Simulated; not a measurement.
# Hg8I4O4, PBE: a self-consistent calculation at fixed positions

Program: an electronic-structure code (development build), plane waves with its own PAW datasets. The cell is a slab in vacuum. It was generated, and needn't be a real material.

## Input

Lengths are in Å, energies in eV and positions fractional. Keys for the starting density, mixing and convergence are left out.

```yaml
crystal:
  lattice:
    - [9.334418, 0.0, 0.0]
    - [-2.468514, -6.284284, 0.0]
    - [0.0, 0.0, 15.674026]
  atoms:
    - { symbol: Hg, position: [0.911108, 0.790634, 0.123116] }
    - { symbol: Hg, position: [0.195128, 0.926129, 0.088247] }
    - { symbol: Hg, position: [0.2698, 0.301297, 0.299268] }
    - { symbol: Hg, position: [0.006696, 0.174562, 0.329109] }
    - { symbol: Hg, position: [0.542857, 0.361929, 0.120085] }
    - { symbol: Hg, position: [0.55421, 0.86469, 0.092553] }
    - { symbol: Hg, position: [0.654692, 0.725263, 0.290216] }
    - { symbol: Hg, position: [0.624765, 0.199765, 0.330492] }
    - { symbol: I, position: [0.269114, 0.469686, 0.068199] }
    - { symbol: I, position: [0.836149, 0.253279, 0.129525] }
    - { symbol: I, position: [0.918115, 0.63853, 0.343605] }
    - { symbol: I, position: [0.365539, 0.851381, 0.281634] }
    - { symbol: O, position: [0.679262, 0.693836, 0.14807] }
    - { symbol: O, position: [0.440902, 0.067158, 0.066034] }
    - { symbol: O, position: [0.509534, 0.395604, 0.273426] }
    - { symbol: O, position: [0.766888, 0.024681, 0.347026] }
kpoints:
  mp_grid: { grid: [2, 3, 1], shift: [0.0, 0.0, 0.0] }
magnetization:
  spin_polarized: false
scf:
  occupations: { method: fermi_dirac }
  lower_state_search: "off"
hamiltonian:
  pseudopotentials: { kind: paw }
  xc: pbe
basis:
  ecutwfc: 420
```

## Result

- Free energy: -142821.5884 eV per cell, -8926.3493 eV per atom (its zero depends on the PAW datasets)
- Energy extrapolated to zero smearing: -142821.5878 eV per cell
- Valence electrons: 252
- k-points at the start of the run: 4
- Spin: not polarised

Electrons near each atom are the smooth valence density's integral over a sphere (radii in Å: Hg 1.40, I 1.40, O 0.95). The spheres may overlap, only waves up to 11 Å⁻¹ are summed, and the values aren't ionic charges.

| Atom | Electrons |
|---|---|
| Hg 1 | 18.66 |
| Hg 2 | 18.59 |
| Hg 3 | 18.75 |
| Hg 4 | 18.75 |
| Hg 5 | 18.63 |
| Hg 6 | 18.66 |
| Hg 7 | 18.67 |
| Hg 8 | 18.60 |
| I 9 | 15.07 |
| I 10 | 15.08 |
| I 11 | 15.08 |
| I 12 | 15.11 |
| O 13 | 5.65 |
| O 14 | 5.62 |
| O 15 | 5.59 |
| O 16 | 5.61 |

Long-wave Fourier components of the smooth valence density, as its integral over the cell times exp(-iG·r), in electrons:

| h k l | d, Å | Re | Im |
|---|---|---|---|
| 0 0 1 | 15.674 | 50.4 | -187 |
| 1 0 0 | 8.688 | -24.4 | 15.9 |
| 0 0 2 | 7.837 | -50.2 | -29.1 |
| 1 0 1 | 7.599 | 1.31 | 5.70 |
| 1 0 -1 | 7.599 | -36.7 | -30.2 |
| 1 -1 0 | 6.302 | 17.5 | -4.19 |
| 0 1 0 | 6.284 | 14.4 | -2.73 |
| 1 -1 1 | 5.847 | -1.89 | -25.8 |
| 1 -1 -1 | 5.847 | 2.79 | 9.37 |
| 0 1 1 | 5.833 | 0.00 | 7.90 |
| 0 1 -1 | 5.833 | 9.83 | 25.6 |
| 1 0 2 | 5.819 | 2.53 | -0.30 |
| 1 0 -2 | 5.819 | 12.7 | -33.7 |
| 0 0 3 | 5.225 | 51.0 | -51.1 |

This state isn't known to be the ground state.
